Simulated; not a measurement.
# Au6Rb2Se4, LDA: a self-consistent calculation at fixed positions

Program: an electronic-structure code (development build), plane waves with its own PAW datasets. The cell is a slab in vacuum. It was generated, and needn't be a real material.

## Input

Lengths are in Å, energies in eV and positions fractional. Keys for the starting density, mixing and convergence are left out.

```yaml
crystal:
  lattice:
    - [6.133257, 0.0, 0.0]
    - [3.073367, 5.245741, 0.0]
    - [0.0, 0.0, 23.61631076]
  atoms:
    - { symbol: Au, position: [0.494421, 0.00921, 0.3117006] }
    - { symbol: Au, position: [0.487319, 0.046611, 0.53552603] }
    - { symbol: Au, position: [0.485884, 0.516796, 0.31459846] }
    - { symbol: Au, position: [0.469795, 0.549568, 0.53477767] }
    - { symbol: Au, position: [0.000423, 0.499294, 0.31311718] }
    - { symbol: Au, position: [0.973027, 0.546442, 0.53554051] }
    - { symbol: Rb, position: [0.987373, 0.034139, 0.42325217] }
    - { symbol: Rb, position: [0.980279, 0.062217, 0.6471336] }
    - { symbol: Se, position: [0.324737, 0.350599, 0.38553947] }
    - { symbol: Se, position: [0.313688, 0.385981, 0.60706283] }
    - { symbol: Se, position: [0.647264, 0.705503, 0.46373044] }
    - { symbol: Se, position: [0.632359, 0.746035, 0.6882994] }
kpoints:
  mp_grid: { grid: [4, 4, 1], shift: [0.5, 0.0, 0.0] }
magnetization:
  spin_polarized: false
scf:
  occupations: { method: fermi_dirac }
hamiltonian:
  pseudopotentials: { kind: paw }
  xc: lda
basis:
  ecutwfc: 420
```

## Result

- Free energy: -105062.3374 eV per cell, -8755.1948 eV per atom (its zero depends on the PAW datasets)
- Energy extrapolated to zero smearing: -105062.1400 eV per cell
- Valence electrons: 196
- k-points at the start of the run: 8
- Spin: not polarised

Electrons near each atom are the smooth valence density's integral over a sphere (radii in Å: Au 1.40, Rb 1.40, Se 1.40). The spheres may overlap, only waves up to 11 Å⁻¹ are summed, and the values aren't ionic charges.

| Atom | Electrons |
|---|---|
| Au 1 | 17.70 |
| Au 2 | 17.87 |
| Au 3 | 17.73 |
| Au 4 | 17.90 |
| Au 5 | 17.72 |
| Au 6 | 17.88 |
| Rb 7 | 7.44 |
| Rb 8 | 7.44 |
| Se 9 | 15.13 |
| Se 10 | 15.17 |
| Se 11 | 15.20 |
| Se 12 | 14.64 |

Long-wave Fourier components of the smooth valence density, as the integral over the cell of the density times exp(-iG·r), in electrons:

| h k l | d, Å | Re | Im |
|---|---|---|---|
| 0 0 1 | 23.616 | -136 | -26.2 |
| 0 0 2 | 11.808 | 21.9 | 10.6 |
| 0 0 3 | 7.872 | 30.7 | 32.9 |
| 0 0 4 | 5.904 | 4.59 | -54.9 |
| 1 1 0 | 5.298 | -47.9 | 5.57 |
| 1 0 0 | 5.292 | -48.3 | -5.95 |
| 0 1 0 | 5.246 | -41.5 | 8.76 |
| 1 1 1 | 5.169 | 38.1 | 0.72 |
| 1 1 -1 | 5.169 | 24.9 | -13.9 |
| 1 0 1 | 5.164 | 23.3 | 13.2 |
| 1 0 -1 | 5.164 | 41.5 | -1.38 |
| 0 1 1 | 5.121 | 19.4 | 7.40 |
| 0 1 -1 | 5.121 | 40.6 | -17.5 |
| 1 1 2 | 4.834 | -3.22 | 1.02 |

This state isn't known to be the ground state.
